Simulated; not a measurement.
# TiF6, PBE: a self-consistent calculation at fixed positions

Program: an electronic-structure code (development build), plane waves with its own PAW datasets. The system is an isolated atom, molecule or cluster in a periodic box.

## Input

Lengths are in Å, energies in eV and positions fractional. Keys for the starting density, mixing and convergence are left out.

```yaml
crystal:
  lattice:
    - [13.640925, 0.0, 0.0]
    - [0.0, 13.640925, 0.0]
    - [0.0, 0.0, 13.640925]
  atoms:
    - { symbol: Ti, position: [0.5, 0.5, 0.5] }
    - { symbol: F, position: [0.660579631, 0.5, 0.5] }
    - { symbol: F, position: [0.5, 0.660579631, 0.5] }
    - { symbol: F, position: [0.339420369, 0.5, 0.5] }
    - { symbol: F, position: [0.5, 0.339420369, 0.5] }
    - { symbol: F, position: [0.5, 0.5, 0.660579631] }
    - { symbol: F, position: [0.5, 0.5, 0.339420369] }
  symmetry: { detect: false, time_reversal: true }
kpoints:
  mp_grid: { grid: [1, 1, 1], shift: [0.0, 0.0, 0.0] }
magnetization:
  spin_polarized: false
scf:
  occupations: { method: gaussian, width: 0.0199 }
  lower_state_search: "off"
hamiltonian:
  pseudopotentials: { kind: paw }
  xc: pbe
basis:
  ecutwfc: 420
```

## Result

- Free energy: -7343.7581 eV per cell, -1049.1083 eV per atom (its zero depends on the PAW datasets)
- Energy extrapolated to zero smearing: -7343.7427 eV per cell
- Valence electrons: 54
- k-points at the start of the run: 1
- Spin: not polarised

Electrons near each atom are the smooth valence density's integral over a sphere (radii in Å: Ti 1.40, F 0.96). The spheres may overlap, only waves up to 11 Å⁻¹ are summed, and the values aren't ionic charges.

| Atom | Electrons |
|---|---|
| Ti 1 | 10.28 |
| F 2 | 6.45 |
| F 3 | 6.45 |
| F 4 | 6.45 |
| F 5 | 6.45 |
| F 6 | 6.45 |
| F 7 | 6.45 |

Long-wave Fourier components of the smooth valence density, as its integral over the cell times exp(-iG·r), in electrons:

| h k l | d, Å | Re | Im |
|---|---|---|---|
| 0 0 1 | 13.641 | -46.5 | 0.00 |
| 0 1 0 | 13.641 | -46.5 | 0.00 |
| 1 0 0 | 13.641 | -46.5 | 0.00 |
| 0 1 1 | 9.646 | 39.2 | 0.00 |
| 0 1 -1 | 9.646 | 39.2 | 0.00 |
| 1 0 1 | 9.646 | 39.2 | 0.00 |
| 1 0 -1 | 9.646 | 39.2 | 0.00 |
| 1 1 0 | 9.646 | 39.2 | 0.00 |
| 1 -1 0 | 9.646 | 39.2 | 0.00 |
| 1 1 1 | 7.876 | -32.1 | 0.00 |
| 1 1 -1 | 7.876 | -32.1 | 0.00 |
| 1 -1 1 | 7.876 | -32.1 | 0.00 |
| 1 -1 -1 | 7.876 | -32.1 | 0.00 |
| 0 0 2 | 6.821 | 31.1 | 0.00 |

This state isn't known to be the ground state.
